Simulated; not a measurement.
# Ba2H2Cl2, a composed functional: a self-consistent calculation at fixed positions

Program: an electronic-structure code (development build), plane waves with its own PAW datasets. The cell is a known structure type with other elements put in, at an estimated volume. It was generated, and needn't be a real material.

## Input

Lengths are in Å, energies in eV and positions fractional. Keys for the starting density, mixing and convergence are left out.

```yaml
crystal:
  lattice:
    - [4.485335, 0.0, 0.0]
    - [0.0, 4.485335, 0.0]
    - [0.0, 0.0, 7.308644]
  atoms:
    - { symbol: Ba, position: [0.0, 0.5, 0.19] }
    - { symbol: Ba, position: [0.5, 0.0, 0.81] }
    - { symbol: H, position: [0.0, 0.0, 0.0] }
    - { symbol: H, position: [0.5, 0.5, 0.0] }
    - { symbol: Cl, position: [0.0, 0.5, 0.68] }
    - { symbol: Cl, position: [0.5, 0.0, 0.32] }
kpoints:
  mp_grid: { grid: [2, 2, 2], shift: [0, 0, 0] }
magnetization:
  spin_polarized: false
scf:
  occupations: { method: fermi_dirac }
hamiltonian:
  pseudopotentials: { kind: paw }
  xc:
    exchange: pbe
    correlation: pbe
    exx: { coeff: 0.227, omega: 0.213 }
basis:
  ecutwfc: 420
```

## Result

The hybrid ran on the mesh above. Its free energy and density were then corrected to a 4×4×3 mesh, by adding the change that a PBE run showed between the two meshes.

- Free energy: -14109.7884 eV per cell, -2351.6314 eV per atom (its zero depends on the PAW datasets)
- Valence electrons: 36
- k-points at the start of the run: 6
- Spin: not polarised

Electrons near each atom are the smooth valence density's integral over a sphere (radii in Å: Ba 1.40, H 0.66, Cl 1.28). The spheres may overlap, only waves up to 11 Å⁻¹ are summed, and the values aren't ionic charges.

| Atom | Electrons |
|---|---|
| Ba 1 | 7.32 |
| Ba 2 | 7.32 |
| H 3 | 0.66 |
| H 4 | 0.66 |
| Cl 5 | 6.23 |
| Cl 6 | 6.23 |

Long-wave Fourier components of the smooth valence density, as its integral over the cell times exp(-iG·r), in electrons:

| h k l | d, Å | Re | Im |
|---|---|---|---|
| 0 0 1 | 7.309 | 2.62 | 0.00 |
| 0 1 1 | 3.823 | 0.00 | 0.64 |
| 0 1 -1 | 3.823 | 0.00 | -0.64 |
| 1 0 1 | 3.823 | 0.00 | -0.64 |
| 1 0 -1 | 3.823 | 0.00 | 0.64 |
| 0 0 2 | 3.654 | -10.6 | 0.00 |
| 1 1 0 | 3.172 | -13.5 | 0.00 |
| 1 -1 0 | 3.172 | -13.5 | 0.00 |
| 1 1 1 | 2.909 | 2.18 | 0.00 |
| 1 1 -1 | 2.909 | 2.18 | 0.00 |
| 1 -1 1 | 2.909 | 2.18 | 0.00 |
| 1 -1 -1 | 2.909 | 2.18 | 0.00 |
| 0 1 2 | 2.833 | 0.00 | 9.22 |
| 0 1 -2 | 2.833 | 0.00 | -9.22 |

This state isn't known to be the ground state.
